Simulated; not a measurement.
# Sb8Lu6, PBE: a self-consistent calculation at fixed positions

Program: an electronic-structure code (development build), plane waves with its own PAW datasets. The cell is a known structure type with other elements put in, at an estimated volume. It was generated, and needn't be a real material.

## Input

Lengths are in Å, energies in eV and positions fractional. Keys for the starting density, mixing and convergence are left out.

```yaml
crystal:
  lattice:
    - [-4.505546, 4.505546, 4.505546]
    - [4.505546, -4.505546, 4.505546]
    - [4.505546, 4.505546, -4.505546]
  atoms:
    - { symbol: Sb, position: [0.166, 0.166, 0.166] }
    - { symbol: Sb, position: [0.834, 0.5, 0.0] }
    - { symbol: Sb, position: [0.5, 0.0, 0.334] }
    - { symbol: Sb, position: [0.0, 0.834, 0.5] }
    - { symbol: Sb, position: [0.334, 0.5, 0.0] }
    - { symbol: Sb, position: [0.666, 0.666, 0.666] }
    - { symbol: Sb, position: [0.0, 0.334, 0.5] }
    - { symbol: Sb, position: [0.5, 0.0, 0.834] }
    - { symbol: Lu, position: [0.25, 0.625, 0.375] }
    - { symbol: Lu, position: [0.375, 0.25, 0.625] }
    - { symbol: Lu, position: [0.75, 0.875, 0.125] }
    - { symbol: Lu, position: [0.125, 0.75, 0.875] }
    - { symbol: Lu, position: [0.625, 0.375, 0.25] }
    - { symbol: Lu, position: [0.875, 0.125, 0.75] }
kpoints:
  mp_grid: { grid: [3, 3, 3], shift: [0.0, 0.0, 0.0] }
magnetization:
  spin_polarized: false
scf:
  occupations: { method: gaussian, width: 0.0714 }
  lower_state_search: "off"
hamiltonian:
  pseudopotentials: { kind: paw }
  xc: pbe
basis:
  ecutwfc: 420
```

## Result

- Free energy: -140279.5625 eV per cell, -10019.9687 eV per atom (its zero depends on the PAW datasets)
- Energy extrapolated to zero smearing: -140279.5462 eV per cell
- Valence electrons: 270
- k-points at the start of the run: 4
- Spin: not polarised

Electrons near each atom are the smooth valence density's integral over a sphere (radii in Å: Sb 1.40, Lu 1.40). The spheres may overlap, only waves up to 11 Å⁻¹ are summed, and the values aren't ionic charges.

| Atom | Electrons |
|---|---|
| Sb 1 | 13.22 |
| Sb 2 | 13.22 |
| Sb 3 | 13.22 |
| Sb 4 | 13.22 |
| Sb 5 | 13.22 |
| Sb 6 | 13.22 |
| Sb 7 | 13.22 |
| Sb 8 | 13.22 |
| Lu 9 | 22.86 |
| Lu 10 | 22.86 |
| Lu 11 | 22.86 |
| Lu 12 | 22.86 |
| Lu 13 | 22.86 |
| Lu 14 | 22.86 |

Long-wave Fourier components of the smooth valence density, as its integral over the cell times exp(-iG·r), in electrons:

| h k l | d, Å | Re | Im |
|---|---|---|---|
| 0 1 1 | 3.679 | 7.19 | 35.8 |
| 0 1 -2 | 3.679 | 7.19 | 35.8 |
| 0 2 -1 | 3.679 | -7.19 | 35.8 |
| 1 0 1 | 3.679 | 7.19 | 35.8 |
| 1 0 -2 | 3.679 | -7.19 | -35.8 |
| 1 1 0 | 3.679 | 7.19 | 35.8 |
| 1 1 -2 | 3.679 | -7.19 | -35.8 |
| 1 -2 0 | 3.679 | 7.19 | 35.8 |
| 1 -2 1 | 3.679 | -7.19 | -35.8 |
| 2 0 -1 | 3.679 | 7.19 | -35.8 |
| 2 -1 0 | 3.679 | -7.19 | 35.8 |
| 2 -1 -1 | 3.679 | -7.19 | 35.8 |
| 0 0 2 | 3.186 | -16.4 | 0.00 |
| 0 2 0 | 3.186 | -16.4 | 0.00 |

This state isn't known to be the ground state.
